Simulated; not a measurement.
# FRb2Br6, a composed functional: a self-consistent calculation at fixed positions

Program: an electronic-structure code (development build), plane waves with its own PAW datasets. The cell is a crystal's, with a point defect. It was generated, and needn't be a real material.

## Input

Lengths are in Å, energies in eV and positions fractional. Keys for the starting density, mixing and convergence are left out.

```yaml
crystal:
  lattice:
    - [0.019366, 5.070583, 5.059804]
    - [5.088965, 0.012669, 5.066501]
    - [5.109543, 5.097858, -0.00791]
  atoms:
    - { symbol: F, position: [0.002593, 0.000673, 0.994683] }
    - { symbol: Rb, position: [0.25015, 0.249998, 0.246982] }
    - { symbol: Rb, position: [0.753149, 0.748743, 0.749011] }
    - { symbol: Br, position: [0.754529, 0.242784, 0.243058] }
    - { symbol: Br, position: [0.245783, 0.749319, 0.243711] }
    - { symbol: Br, position: [0.245024, 0.748728, 0.758107] }
    - { symbol: Br, position: [0.757715, 0.235537, 0.758427] }
    - { symbol: Br, position: [0.241492, 0.243937, 0.758841] }
    - { symbol: Br, position: [0.753094, 0.745514, 0.249245] }
kpoints:
  mp_grid: { grid: [2, 2, 2], shift: [0, 0, 0] }
magnetization:
  spin_polarized: false
scf:
  occupations: { method: gaussian, width: 0.1809 }
hamiltonian:
  pseudopotentials: { kind: paw }
  xc:
    exchange: pbe
    correlation: pbe
    exx: { coeff: 0.346, omega: 0.12 }
total_charge: 1
basis:
  ecutwfc: 420
```

## Result

The hybrid ran on the mesh above. Its free energy and density were then corrected to a 3×3×3 mesh, by adding the change that a PBE run showed between the two meshes.

- Free energy: -24065.2850 eV per cell, -2673.9206 eV per atom (its zero depends on the PAW datasets)
- Valence electrons: 66
- k-points at the start of the run: 8
- Spin: not polarised

Electrons near each atom are the smooth valence density's integral over a sphere (radii in Å: F 0.96, Rb 1.40, Br 1.40). The spheres may overlap, only waves up to 11 Å⁻¹ are summed, and the values aren't ionic charges.

| Atom | Electrons |
|---|---|
| F 1 | 6.53 |
| Rb 2 | 7.44 |
| Rb 3 | 7.44 |
| Br 4 | 5.77 |
| Br 5 | 5.75 |
| Br 6 | 5.76 |
| Br 7 | 5.75 |
| Br 8 | 5.76 |
| Br 9 | 5.77 |

Long-wave Fourier components of the smooth valence density, as its integral over the cell times exp(-iG·r), in electrons:

| h k l | d, Å | Re | Im |
|---|---|---|---|
| 0 0 1 | 5.885 | 7.99 | 0.18 |
| 1 1 1 | 5.873 | 7.33 | 0.11 |
| 0 1 0 | 5.854 | 7.20 | 0.03 |
| 1 0 0 | 5.843 | 7.79 | -0.10 |
| 0 1 1 | 5.090 | 3.19 | 0.22 |
| 1 0 1 | 5.078 | 3.28 | 0.15 |
| 1 1 0 | 5.067 | 3.18 | 0.09 |
| 1 1 2 | 3.609 | 8.44 | 0.12 |
| 0 1 -1 | 3.592 | 8.41 | -0.92 |
| 1 0 -1 | 3.591 | 8.35 | -0.91 |
| 1 2 1 | 3.591 | 8.30 | -0.09 |
| 2 1 1 | 3.582 | 8.37 | -0.32 |
| 1 -1 0 | 3.581 | 8.37 | 0.29 |
| 0 1 2 | 3.075 | 5.28 | 0.30 |

This state isn't known to be the ground state.
